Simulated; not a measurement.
# Ta2F6, RPBE: a self-consistent calculation at fixed positions

Program: an electronic-structure code (development build), plane waves with its own PAW datasets. The cell is strained, with displaced atoms. It was generated, and needn't be a real material.

## Input

Lengths are in Å, energies in eV and positions fractional. Keys for the starting density, mixing and convergence are left out.

```yaml
crystal:
  lattice:
    - [4.331643, -0.035439, -4.040163]
    - [-0.061554, 3.993773, -0.026115]
    - [4.095574, -0.087669, 3.804093]
  atoms:
    - { symbol: Ta, position: [0.006536, 0.975782, 0.996864] }
    - { symbol: Ta, position: [0.506927, 0.999587, 0.505368] }
    - { symbol: F, position: [0.255278, 0.993972, 0.260892] }
    - { symbol: F, position: [0.740357, 0.985302, 0.766518] }
    - { symbol: F, position: [0.979929, 0.492501, 0.99149] }
    - { symbol: F, position: [0.508711, 0.463065, 0.507111] }
    - { symbol: F, position: [0.24616, 0.988991, 0.772158] }
    - { symbol: F, position: [0.759085, 0.998935, 0.24272] }
kpoints:
  mp_grid: { grid: [3, 5, 3], shift: [0.5, 0.0, 0.0] }
magnetization:
  spin_polarized: false
scf:
  occupations: { method: gaussian, width: 0.0105 }
  lower_state_search: "off"
hamiltonian:
  pseudopotentials: { kind: paw }
  xc: rpbe
basis:
  ecutwfc: 420
```

## Result

- Free energy: -24753.1919 eV per cell, -3094.1490 eV per atom (its zero depends on the PAW datasets)
- Energy extrapolated to zero smearing: -24753.1914 eV per cell
- Valence electrons: 68
- k-points at the start of the run: 23
- Spin: not polarised

Electrons near each atom are the smooth valence density's integral over a sphere (radii in Å: Ta 1.40, F 0.96). The spheres may overlap, only waves up to 11 Å⁻¹ are summed, and the values aren't ionic charges.

| Atom | Electrons |
|---|---|
| Ta 1 | 11.98 |
| Ta 2 | 11.73 |
| F 3 | 6.74 |
| F 4 | 6.75 |
| F 5 | 6.81 |
| F 6 | 6.83 |
| F 7 | 6.86 |
| F 8 | 6.83 |

Long-wave Fourier components of the smooth valence density, as its integral over the cell times exp(-iG·r), in electrons:

| h k l | d, Å | Re | Im |
|---|---|---|---|
| 1 0 0 | 5.908 | -0.13 | 1.22 |
| 0 0 1 | 5.573 | 1.44 | 1.07 |
| 1 0 1 | 4.207 | 29.6 | -0.24 |
| 0 1 0 | 3.992 | 29.3 | 0.87 |
| 1 0 -1 | 3.917 | 28.9 | 0.66 |
| 1 -1 0 | 3.324 | -0.50 | -3.12 |
| 0 1 -1 | 3.293 | 1.58 | 2.49 |
| 1 1 0 | 3.292 | -0.10 | 1.07 |
| 0 1 1 | 3.200 | 0.38 | 1.89 |
| 2 0 0 | 2.954 | 2.01 | -0.29 |
| 1 -1 1 | 2.941 | 2.30 | -0.18 |
| 1 1 1 | 2.853 | 1.88 | -1.75 |
| 1 1 -1 | 2.816 | 1.85 | -0.28 |
| 0 0 2 | 2.787 | 1.82 | 2.69 |

This state isn't known to be the ground state.
